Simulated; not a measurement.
# Zn2F4AsLa, PBE: a self-consistent calculation at fixed positions

Program: an electronic-structure code (development build), plane waves with its own PAW datasets. The cell is a stack of two films. It was generated, and needn't be a real material.

## Input

Lengths are in Å, energies in eV and positions fractional. Keys for the starting density, mixing and convergence are left out.

```yaml
crystal:
  lattice:
    - [4.187261, 0.00251, -0.001359]
    - [-0.002037, -3.397173, 0.00016]
    - [-0.00269, -0.000389, 8.289731]
  atoms:
    - { symbol: Zn, position: [0.741394, 0.24372, 0.151423] }
    - { symbol: Zn, position: [0.257624, 0.758196, 0.452559] }
    - { symbol: F, position: [0.055511, 0.14401, 0.343057] }
    - { symbol: F, position: [0.966437, 0.601074, 0.014325] }
    - { symbol: F, position: [0.43667, 0.238783, 0.578816] }
    - { symbol: F, position: [0.562931, 0.652968, 0.265597] }
    - { symbol: As, position: [0.363726, 0.029743, 0.880153] }
    - { symbol: La, position: [0.894248, 0.496166, 0.730206] }
kpoints:
  mp_grid: { grid: [4, 5, 2], shift: [0.0, 0.0, 0.5] }
magnetization:
  spin_polarized: false
scf:
  occupations: { method: fermi_dirac }
  lower_state_search: "off"
hamiltonian:
  pseudopotentials: { kind: paw }
  xc: pbe
basis:
  ecutwfc: 420
```

## Result

- Free energy: -20979.1821 eV per cell, -2622.3978 eV per atom (its zero depends on the PAW datasets)
- Energy extrapolated to zero smearing: -20979.1450 eV per cell
- Valence electrons: 78
- k-points at the start of the run: 20
- Spin: not polarised

Electrons near each atom are the smooth valence density's integral over a sphere (radii in Å: Zn 1.40, F 0.96, As 1.40, La 1.40). The spheres may overlap, only waves up to 11 Å⁻¹ are summed, and the values aren't ionic charges.

| Atom | Electrons |
|---|---|
| Zn 1 | 11.55 |
| Zn 2 | 11.67 |
| F 3 | 6.74 |
| F 4 | 6.72 |
| F 5 | 6.72 |
| F 6 | 6.74 |
| As 7 | 14.06 |
| La 8 | 8.40 |

Long-wave Fourier components of the smooth valence density, as its integral over the cell times exp(-iG·r), in electrons:

| h k l | d, Å | Re | Im |
|---|---|---|---|
| 0 0 1 | 8.290 | 1.40 | -3.27 |
| 1 0 0 | 4.187 | -3.53 | -6.13 |
| 0 0 2 | 4.145 | 0.52 | 7.40 |
| 1 0 -1 | 3.739 | -7.04 | 14.3 |
| 1 0 1 | 3.736 | 11.3 | 9.17 |
| 0 1 0 | 3.397 | 2.65 | -4.25 |
| 0 1 1 | 3.144 | 2.16 | -1.28 |
| 0 1 -1 | 3.143 | 0.60 | -7.66 |
| 1 0 -2 | 2.947 | -18.4 | -13.6 |
| 1 0 2 | 2.945 | 22.0 | -13.8 |
| 0 0 3 | 2.763 | -6.35 | 3.24 |
| 1 -1 0 | 2.640 | -15.9 | -13.1 |
| 1 1 0 | 2.637 | 1.74 | -10.8 |
| 0 1 2 | 2.627 | -9.14 | 19.0 |

This state isn't known to be the ground state.
